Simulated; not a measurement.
# K2F6RhNa, PBE: a self-consistent calculation at fixed positions

Program: an electronic-structure code (development build), plane waves with its own PAW datasets. The cell is strained, with displaced atoms. It was generated, and needn't be a real material.

## Input

Lengths are in Å, energies in eV and positions fractional. Keys for the starting density, mixing and convergence are left out.

```yaml
crystal:
  lattice:
    - [0.090148, 4.095259, 4.355583]
    - [4.327682, 0.04357, 4.402161]
    - [4.330106, 4.144261, 0.041146]
  atoms:
    - { symbol: K, position: [0.29851, 0.261289, 0.210341] }
    - { symbol: K, position: [0.770986, 0.778115, 0.736387] }
    - { symbol: F, position: [0.767181, 0.248408, 0.246449] }
    - { symbol: F, position: [0.233948, 0.767124, 0.248394] }
    - { symbol: F, position: [0.248739, 0.775989, 0.7425] }
    - { symbol: F, position: [0.770516, 0.249146, 0.77805] }
    - { symbol: F, position: [0.257104, 0.22096, 0.781568] }
    - { symbol: F, position: [0.773387, 0.758226, 0.247087] }
    - { symbol: Rh, position: [0.018507, 0.013469, 0.983428] }
    - { symbol: Na, position: [0.562217, 0.49695, 0.459989] }
kpoints:
  mp_grid: { grid: [4, 4, 4], shift: [0.0, 0.5, 0.0] }
magnetization:
  spin_polarized: false
scf:
  occupations: { method: fermi_dirac }
  lower_state_search: "off"
hamiltonian:
  pseudopotentials: { kind: paw }
  xc: pbe
basis:
  ecutwfc: 420
```

## Result

- Free energy: -15821.4881 eV per cell, -1582.1488 eV per atom (its zero depends on the PAW datasets)
- Energy extrapolated to zero smearing: -15821.4870 eV per cell
- Valence electrons: 86
- k-points at the start of the run: 32
- Spin: not polarised

Electrons near each atom are the smooth valence density's integral over a sphere (radii in Å: K 1.40, F 0.96, Rh 1.40, Na 1.40). The spheres may overlap, only waves up to 11 Å⁻¹ are summed, and the values aren't ionic charges.

| Atom | Electrons |
|---|---|
| K 1 | 7.81 |
| K 2 | 7.81 |
| F 3 | 6.69 |
| F 4 | 6.71 |
| F 5 | 6.67 |
| F 6 | 6.77 |
| F 7 | 6.70 |
| F 8 | 6.68 |
| Rh 9 | 16.56 |
| Na 10 | 8.69 |

Long-wave Fourier components of the smooth valence density, as its integral over the cell times exp(-iG·r), in electrons:

| h k l | d, Å | Re | Im |
|---|---|---|---|
| 1 1 1 | 4.965 | 8.36 | -0.69 |
| 0 0 1 | 4.905 | 9.76 | -0.63 |
| 0 1 0 | 4.895 | 10.1 | -1.36 |
| 1 0 0 | 4.827 | 8.22 | 1.50 |
| 1 1 0 | 4.358 | 20.3 | -3.02 |
| 0 1 1 | 4.282 | 20.0 | 0.23 |
| 1 0 1 | 4.097 | 20.0 | -1.85 |
| 1 2 1 | 3.086 | 16.1 | -5.39 |
| 1 0 -1 | 3.024 | 14.1 | -8.38 |
| 1 1 2 | 2.994 | 16.5 | 1.69 |
| 0 1 -1 | 2.987 | 15.8 | -9.64 |
| 2 1 1 | 2.983 | 15.0 | -6.83 |
| 1 -1 0 | 2.928 | 15.3 | -6.33 |
| 2 2 1 | 2.627 | 3.78 | -0.06 |

This state isn't known to be the ground state.
